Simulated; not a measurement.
# Ag3Hf3Te6, a composed functional: a self-consistent calculation at fixed positions

Program: an electronic-structure code (development build), plane waves with its own PAW datasets. The cell is a known structure type with other elements put in, at an estimated volume. It was generated, and needn't be a real material.

## Input

Lengths are in Å, energies in eV and positions fractional. Keys for the starting density, mixing and convergence are left out.

```yaml
crystal:
  lattice:
    - [3.941433, 6.82676, 0.0]
    - [-3.941433, 6.82676, 0.0]
    - [0.0, 0.0, 5.901778]
  atoms:
    - { symbol: Ag, position: [0.0, 0.0, 0.0] }
    - { symbol: Hf, position: [0.5, 0.5, 0.5] }
    - { symbol: Hf, position: [0.0, 0.5, 0.5] }
    - { symbol: Hf, position: [0.5, 0.0, 0.5] }
    - { symbol: Te, position: [0.1667, 0.6666, 0.75] }
    - { symbol: Te, position: [0.1667, 0.1667, 0.75] }
    - { symbol: Te, position: [0.6666, 0.1667, 0.75] }
    - { symbol: Te, position: [0.8333, 0.3334, 0.25] }
    - { symbol: Te, position: [0.3334, 0.8333, 0.25] }
    - { symbol: Te, position: [0.8333, 0.8333, 0.25] }
    - { symbol: Ag, position: [0.3333, 0.3334, 0.25] }
    - { symbol: Ag, position: [0.6667, 0.6666, 0.75] }
kpoints:
  mp_grid: { grid: [3, 3, 3], shift: [0.0, 0.0, 0.5] }
magnetization:
  spin_polarized: false
scf:
  occupations: { method: fermi_dirac }
  lower_state_search: "off"
hamiltonian:
  pseudopotentials: { kind: paw }
  xc: { exchange: rpw86, correlation: vwn5 }
basis:
  ecutwfc: 420
```

## Result

- Free energy: -113251.0120 eV per cell, -9437.5843 eV per atom (its zero depends on the PAW datasets)
- Energy extrapolated to zero smearing: -113250.9212 eV per cell
- Valence electrons: 231
- k-points at the start of the run: 10
- Spin: not polarised

Electrons near each atom are the smooth valence density's integral over a sphere (radii in Å: Ag 1.40, Hf 1.40, Te 1.40). The spheres may overlap, only waves up to 11 Å⁻¹ are summed, and the values aren't ionic charges.

| Atom | Electrons |
|---|---|
| Ag 1 | 18.32 |
| Hf 2 | 24.13 |
| Hf 3 | 24.13 |
| Hf 4 | 24.14 |
| Te 5 | 14.36 |
| Te 6 | 14.36 |
| Te 7 | 14.36 |
| Te 8 | 14.36 |
| Te 9 | 14.36 |
| Te 10 | 14.36 |
| Ag 11 | 18.19 |
| Ag 12 | 18.19 |

Long-wave Fourier components of the smooth valence density, as its integral over the cell times exp(-iG·r), in electrons:

| h k l | d, Å | Re | Im |
|---|---|---|---|
| 0 1 0 | 6.827 | -9.50 | 0.00 |
| 1 0 0 | 6.827 | -9.48 | 0.00 |
| 1 1 0 | 6.827 | -9.48 | 0.00 |
| 0 0 1 | 5.902 | -52.1 | 0.00 |
| 0 1 1 | 4.465 | 31.1 | 0.00 |
| 0 1 -1 | 4.465 | 42.2 | 0.00 |
| 1 0 1 | 4.465 | 31.1 | 0.00 |
| 1 0 -1 | 4.465 | 42.3 | 0.00 |
| 1 1 1 | 4.465 | 42.3 | 0.00 |
| 1 1 -1 | 4.465 | 31.1 | 0.00 |
| 1 2 0 | 3.941 | 1.21 | 0.00 |
| 1 -1 0 | 3.941 | 1.21 | 0.00 |
| 2 1 0 | 3.941 | 1.21 | 0.00 |
| 0 2 0 | 3.413 | 24.8 | 0.00 |

This state isn't known to be the ground state.
